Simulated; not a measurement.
# Sb3Ti2Ni, r2SCAN: a self-consistent calculation at fixed positions

Program: an electronic-structure code (development build), plane waves with its own PAW datasets. The cell is a known structure type with other elements put in, at an estimated volume. It was generated, and needn't be a real material.

## Input

Lengths are in Å, energies in eV and positions fractional. Keys for the starting density, mixing and convergence are left out.

```yaml
crystal:
  lattice:
    - [3.947426, 0.0, 0.0]
    - [0.0, 3.947426, 0.0]
    - [0.0, 0.0, 8.69655]
  atoms:
    - { symbol: Sb, position: [0.0, 0.5, 0.3835] }
    - { symbol: Sb, position: [0.5, 0.0, 0.6165] }
    - { symbol: Ti, position: [0.0, 0.5, 0.7315] }
    - { symbol: Ti, position: [0.5, 0.0, 0.2685] }
    - { symbol: Sb, position: [0.5, 0.5, 0.0] }
    - { symbol: Ni, position: [0.0, 0.0, 0.0] }
kpoints:
  mp_grid: { grid: [5, 5, 2], shift: [0.0, 0.0, 0.5] }
magnetization:
  spin_polarized: false
scf:
  occupations: { method: fermi_dirac }
  lower_state_search: "off"
hamiltonian:
  pseudopotentials: { kind: paw }
  xc: r2scan
basis:
  ecutwfc: 500
```

## Result

- Free energy: -30352.5814 eV per cell, -5058.7636 eV per atom (its zero depends on the PAW datasets)
- Energy extrapolated to zero smearing: -30352.4817 eV per cell
- Valence electrons: 87
- k-points at the start of the run: 6
- Spin: not polarised

Electrons near each atom are the smooth valence density's integral over a sphere (radii in Å: Sb 1.40, Ti 1.40, Ni 1.38). The spheres may overlap, only waves up to 11 Å⁻¹ are summed, and the values aren't ionic charges.

| Atom | Electrons |
|---|---|
| Sb 1 | 13.12 |
| Sb 2 | 13.12 |
| Ti 3 | 10.56 |
| Ti 4 | 10.56 |
| Sb 5 | 13.10 |
| Ni 6 | 17.33 |

Long-wave Fourier components of the smooth valence density, as its integral over the cell times exp(-iG·r), in electrons:

| h k l | d, Å | Re | Im |
|---|---|---|---|
| 0 0 1 | 8.697 | 7.96 | 0.00 |
| 0 0 2 | 4.348 | 11.6 | 0.00 |
| 0 1 0 | 3.947 | 4.40 | 0.00 |
| 1 0 0 | 3.947 | 4.40 | 0.00 |
| 0 1 1 | 3.595 | 4.55 | -2.68 |
| 0 1 -1 | 3.595 | 4.55 | 2.68 |
| 1 0 1 | 3.595 | 4.55 | 2.68 |
| 1 0 -1 | 3.595 | 4.55 | -2.68 |
| 0 1 2 | 2.923 | 4.80 | -14.0 |
| 0 1 -2 | 2.923 | 4.80 | 14.0 |
| 1 0 2 | 2.923 | 4.80 | 14.0 |
| 1 0 -2 | 2.923 | 4.80 | -14.0 |
| 0 0 3 | 2.899 | 37.0 | 0.00 |
| 1 1 0 | 2.791 | -8.72 | 0.00 |

This state isn't known to be the ground state.
